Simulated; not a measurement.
# AlRu, PBE: a self-consistent calculation at fixed positions

Program: an electronic-structure code (development build), plane waves with its own PAW datasets. The cell is a known structure type with other elements put in, at an estimated volume. It was generated, and needn't be a real material.

## Input

Lengths are in Å, energies in eV and positions fractional. Keys for the starting density, mixing and convergence are left out.

```yaml
crystal:
  lattice:
    - [2.955757, 0.0, 0.0]
    - [0.0, 2.955757, 0.0]
    - [0.0, 0.0, 2.955757]
  atoms:
    - { symbol: Al, position: [0.0, 0.0, 0.0] }
    - { symbol: Ru, position: [0.5, 0.5, 0.5] }
kpoints:
  mp_grid: { grid: [6, 6, 6], shift: [0.0, 0.0, 0.0] }
magnetization:
  spin_polarized: false
scf:
  occupations: { method: fermi_dirac, width: 0.0504 }
  lower_state_search: "off"
hamiltonian:
  pseudopotentials: { kind: paw }
  xc: pbe
basis:
  ecutwfc: 420
```

## Result

- Free energy: -6417.4320 eV per cell, -3208.7160 eV per atom (its zero depends on the PAW datasets)
- Energy extrapolated to zero smearing: -6417.4229 eV per cell
- Valence electrons: 19
- k-points at the start of the run: 20
- Spin: not polarised

Electrons near each atom are the smooth valence density's integral over a sphere (radii in Å: Al 1.40, Ru 1.40). The spheres may overlap, only waves up to 11 Å⁻¹ are summed, and the values aren't ionic charges.

| Atom | Electrons |
|---|---|
| Al 1 | 2.78 |
| Ru 2 | 15.49 |

Long-wave Fourier components of the smooth valence density, as its integral over the cell times exp(-iG·r), in electrons:

| h k l | d, Å | Re | Im |
|---|---|---|---|
| 0 0 1 | 2.956 | -9.05 | 0.00 |
| 0 1 0 | 2.956 | -9.05 | 0.00 |
| 1 0 0 | 2.956 | -9.05 | 0.00 |
| 0 1 1 | 2.090 | 6.07 | 0.00 |
| 0 1 -1 | 2.090 | 6.07 | 0.00 |
| 1 0 1 | 2.090 | 6.07 | 0.00 |
| 1 0 -1 | 2.090 | 6.07 | 0.00 |
| 1 1 0 | 2.090 | 6.07 | 0.00 |
| 1 -1 0 | 2.090 | 6.07 | 0.00 |
| 1 1 1 | 1.706 | -4.43 | 0.00 |
| 1 1 -1 | 1.706 | -4.43 | 0.00 |
| 1 -1 1 | 1.706 | -4.43 | 0.00 |
| 1 -1 -1 | 1.706 | -4.43 | 0.00 |
| 0 0 2 | 1.478 | 2.82 | 0.00 |

This state isn't known to be the ground state.
